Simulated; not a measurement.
# B2H2Hf2, PBE: a self-consistent calculation at fixed positions

Program: an electronic-structure code (development build), plane waves with its own PAW datasets. The cell is a known structure type with other elements put in, at an estimated volume. It was generated, and needn't be a real material.

## Input

Lengths are in Å, energies in eV and positions fractional. Keys for the starting density, mixing and convergence are left out.

```yaml
crystal:
  lattice:
    - [2.934228, 0.0, 0.0]
    - [0.0, 2.934228, 0.0]
    - [0.0, 0.0, 6.668699]
  atoms:
    - { symbol: B, position: [0.0, 0.0, 0.0] }
    - { symbol: B, position: [0.5, 0.5, 0.0] }
    - { symbol: H, position: [0.0, 0.5, 0.615] }
    - { symbol: H, position: [0.5, 0.0, 0.385] }
    - { symbol: Hf, position: [0.0, 0.5, 0.269] }
    - { symbol: Hf, position: [0.5, 0.0, 0.731] }
kpoints:
  mp_grid: { grid: [6, 6, 3], shift: [0.5, 0.5, 0.5] }
magnetization:
  spin_polarized: false
scf:
  occupations: { method: cold, width: 0.1807 }
  lower_state_search: "off"
hamiltonian:
  pseudopotentials: { kind: paw }
  xc: pbe
basis:
  ecutwfc: 420
```

## Result

- Free energy: -31785.5840 eV per cell, -5297.5973 eV per atom (its zero depends on the PAW datasets)
- Energy extrapolated to zero smearing: -31785.5799 eV per cell
- Valence electrons: 60
- k-points at the start of the run: 12
- Spin: not polarised

Electrons near each atom are the smooth valence density's integral over a sphere (radii in Å: B 1.15, H 0.66, Hf 1.40). The spheres may overlap, only waves up to 11 Å⁻¹ are summed, and the values aren't ionic charges.

| Atom | Electrons |
|---|---|
| B 1 | 3.10 |
| B 2 | 3.10 |
| H 3 | 0.68 |
| H 4 | 0.68 |
| Hf 5 | 24.48 |
| Hf 6 | 24.48 |

Long-wave Fourier components of the smooth valence density, as its integral over the cell times exp(-iG·r), in electrons:

| h k l | d, Å | Re | Im |
|---|---|---|---|
| 0 0 1 | 6.669 | -1.70 | 0.00 |
| 0 0 2 | 3.334 | -32.8 | 0.00 |
| 0 1 1 | 2.686 | 0.00 | 31.2 |
| 0 1 -1 | 2.686 | 0.00 | -31.2 |
| 1 0 1 | 2.686 | 0.00 | -31.2 |
| 1 0 -1 | 2.686 | 0.00 | 31.2 |
| 0 0 3 | 2.223 | 11.3 | 0.00 |
| 0 1 2 | 2.203 | 0.00 | -5.38 |
| 0 1 -2 | 2.203 | 0.00 | 5.38 |
| 1 0 2 | 2.203 | 0.00 | 5.38 |
| 1 0 -2 | 2.203 | 0.00 | -5.38 |
| 1 1 0 | 2.075 | -25.0 | 0.00 |
| 1 -1 0 | 2.075 | -25.0 | 0.00 |
| 1 1 1 | 1.981 | 4.59 | 0.00 |

This state isn't known to be the ground state.
